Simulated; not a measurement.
# In3Nd9, a composed functional: a self-consistent calculation at fixed positions

Program: an electronic-structure code (development build), plane waves with its own PAW datasets. The cell is a slab in vacuum. It was generated, and needn't be a real material.

## Input

Lengths are in Å, energies in eV and positions fractional. Keys for the starting density, mixing and convergence are left out.

```yaml
crystal:
  lattice:
    - [5.042184, 0.0, 0.0]
    - [0.257745, -4.968259, 0.0]
    - [0.0, 0.0, 29.51442505]
  atoms:
    - { symbol: In, position: [0.063973, 0.056401, 0.3786604] }
    - { symbol: In, position: [0.91664, 0.951315, 0.55433296] }
    - { symbol: In, position: [0.966633, 0.00572, 0.70890157] }
    - { symbol: Nd, position: [0.465898, 0.014999, 0.28799477] }
    - { symbol: Nd, position: [0.528555, 0.020532, 0.47532212] }
    - { symbol: Nd, position: [0.540429, 0.016289, 0.62358782] }
    - { symbol: Nd, position: [0.985136, 0.51174, 0.29613144] }
    - { symbol: Nd, position: [0.977763, 0.527397, 0.4641107] }
    - { symbol: Nd, position: [0.056367, 0.419537, 0.63616231] }
    - { symbol: Nd, position: [0.480504, 0.502642, 0.37599771] }
    - { symbol: Nd, position: [0.500217, 0.458608, 0.55347832] }
    - { symbol: Nd, position: [0.537445, 0.466231, 0.71200523] }
kpoints:
  mp_grid: { grid: [4, 4, 1], shift: [0.5, 0.5, 0.0] }
magnetization:
  spin_polarized: false
scf:
  occupations: { method: fermi_dirac }
  lower_state_search: "off"
hamiltonian:
  pseudopotentials: { kind: paw }
  xc: { exchange: b88, correlation: pbe }
efield:
  axis: 3
  dipole_correction: true
  amplitude: 0.089
basis:
  ecutwfc: 420
```

## Result

- Free energy: -83054.0338 eV per cell, -6921.1695 eV per atom (its zero depends on the PAW datasets)
- Energy extrapolated to zero smearing: -83051.4745 eV per cell
- Valence electrons: 165
- k-points at the start of the run: 8
- Spin: not polarised

Electrons near each atom are the smooth valence density's integral over a sphere (radii in Å: In 1.40, Nd 1.40). The spheres may overlap, only waves up to 11 Å⁻¹ are summed, and the values aren't ionic charges.

| Atom | Electrons |
|---|---|
| In 1 | 11.49 |
| In 2 | 11.62 |
| In 3 | 11.50 |
| Nd 4 | 11.55 |
| Nd 5 | 11.61 |
| Nd 6 | 11.73 |
| Nd 7 | 11.57 |
| Nd 8 | 11.56 |
| Nd 9 | 11.67 |
| Nd 10 | 11.56 |
| Nd 11 | 11.68 |
| Nd 12 | 11.53 |

Long-wave Fourier components of the smooth valence density, as its integral over the cell times exp(-iG·r), in electrons:

| h k l | d, Å | Re | Im |
|---|---|---|---|
| 0 0 1 | 29.514 | -105 | 4.36 |
| 0 0 2 | 14.757 | -1.72 | -5.97 |
| 0 0 3 | 9.838 | 37.3 | 4.92 |
| 0 0 4 | 7.379 | -0.47 | -3.53 |
| 0 0 5 | 5.903 | -22.9 | 2.87 |
| 1 0 0 | 5.035 | -1.44 | 5.60 |
| 0 1 0 | 4.968 | 1.50 | -11.4 |
| 1 0 1 | 4.964 | -8.12 | -4.70 |
| 1 0 -1 | 4.964 | 11.2 | -4.77 |
| 0 0 6 | 4.919 | -0.02 | -1.68 |
| 0 1 1 | 4.899 | 3.07 | 8.33 |
| 0 1 -1 | 4.899 | -5.65 | 4.27 |
| 1 0 2 | 4.766 | 6.53 | 6.95 |
| 1 0 -2 | 4.766 | -11.6 | 2.13 |

This state isn't known to be the ground state.
